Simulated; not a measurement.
# Cd2Ni2Si6, a composed functional: a self-consistent calculation at fixed positions

Program: an electronic-structure code (development build), plane waves with its own PAW datasets. The cell is a known structure type with other elements put in, then strained and with its atoms displaced. It was generated, and needn't be a real material.

## Input

Lengths are in Å, energies in eV and positions fractional. Keys for the starting density, mixing and convergence are left out.

```yaml
crystal:
  lattice:
    - [3.938866, -0.002546, 0.006565]
    - [1.976244, -10.567526, 0.019455]
    - [-0.006592, 0.00607, -3.957371]
  atoms:
    - { symbol: Cd, position: [0.32687, 0.314727, 0.46241] }
    - { symbol: Cd, position: [0.713712, 0.670888, 0.451247] }
    - { symbol: Ni, position: [0.070957, 0.778734, 0.004094] }
    - { symbol: Ni, position: [0.890364, 0.211318, 0.975104] }
    - { symbol: Si, position: [0.068299, 0.874525, 0.476675] }
    - { symbol: Si, position: [0.903734, 0.099461, 0.536701] }
    - { symbol: Si, position: [0.190914, 0.553598, 0.986439] }
    - { symbol: Si, position: [0.828934, 0.448278, 0.980787] }
    - { symbol: Si, position: [0.410373, 0.136974, 0.964855] }
    - { symbol: Si, position: [0.514233, 0.890945, 0.969063] }
kpoints:
  mp_grid: { grid: [5, 2, 5], shift: [0.0, 0.0, 0.0] }
magnetization:
  spin_polarized: false
scf:
  occupations: { method: fermi_dirac }
  lower_state_search: "off"
hamiltonian:
  pseudopotentials: { kind: paw }
  xc: { exchange: rpw86, correlation: none }
basis:
  ecutwfc: 420
```

## Result

- Free energy: -31915.6700 eV per cell, -3191.5670 eV per atom (its zero depends on the PAW datasets)
- Energy extrapolated to zero smearing: -31915.5995 eV per cell
- Valence electrons: 100
- k-points at the start of the run: 26
- Spin: not polarised

Electrons near each atom are the smooth valence density's integral over a sphere (radii in Å: Cd 1.40, Ni 1.38, Si 1.40). The spheres may overlap, only waves up to 11 Å⁻¹ are summed, and the values aren't ionic charges.

| Atom | Electrons |
|---|---|
| Cd 1 | 18.77 |
| Cd 2 | 18.78 |
| Ni 3 | 18.24 |
| Ni 4 | 18.36 |
| Si 5 | 3.67 |
| Si 6 | 3.62 |
| Si 7 | 3.69 |
| Si 8 | 3.65 |
| Si 9 | 3.88 |
| Si 10 | 3.41 |

Long-wave Fourier components of the smooth valence density, as its integral over the cell times exp(-iG·r), in electrons:

| h k l | d, Å | Re | Im |
|---|---|---|---|
| 0 1 0 | 10.566 | -5.64 | -0.49 |
| 0 2 0 | 5.283 | -45.8 | -3.73 |
| 0 0 1 | 3.957 | 4.13 | -5.02 |
| 1 1 0 | 3.873 | -0.50 | 5.15 |
| 1 0 0 | 3.871 | 16.1 | 3.81 |
| 0 1 -1 | 3.710 | 11.5 | -3.63 |
| 0 1 1 | 3.702 | 19.4 | 5.16 |
| 0 3 0 | 3.522 | 5.87 | 2.48 |
| 1 2 0 | 3.440 | 12.4 | -3.46 |
| 1 -1 0 | 3.436 | 16.2 | -6.25 |
| 0 2 -1 | 3.172 | -7.52 | -3.66 |
| 0 2 1 | 3.163 | -6.55 | 2.86 |
| 1 3 0 | 2.883 | -26.4 | -5.46 |
| 1 -2 0 | 2.880 | -38.1 | 1.59 |

This state isn't known to be the ground state.
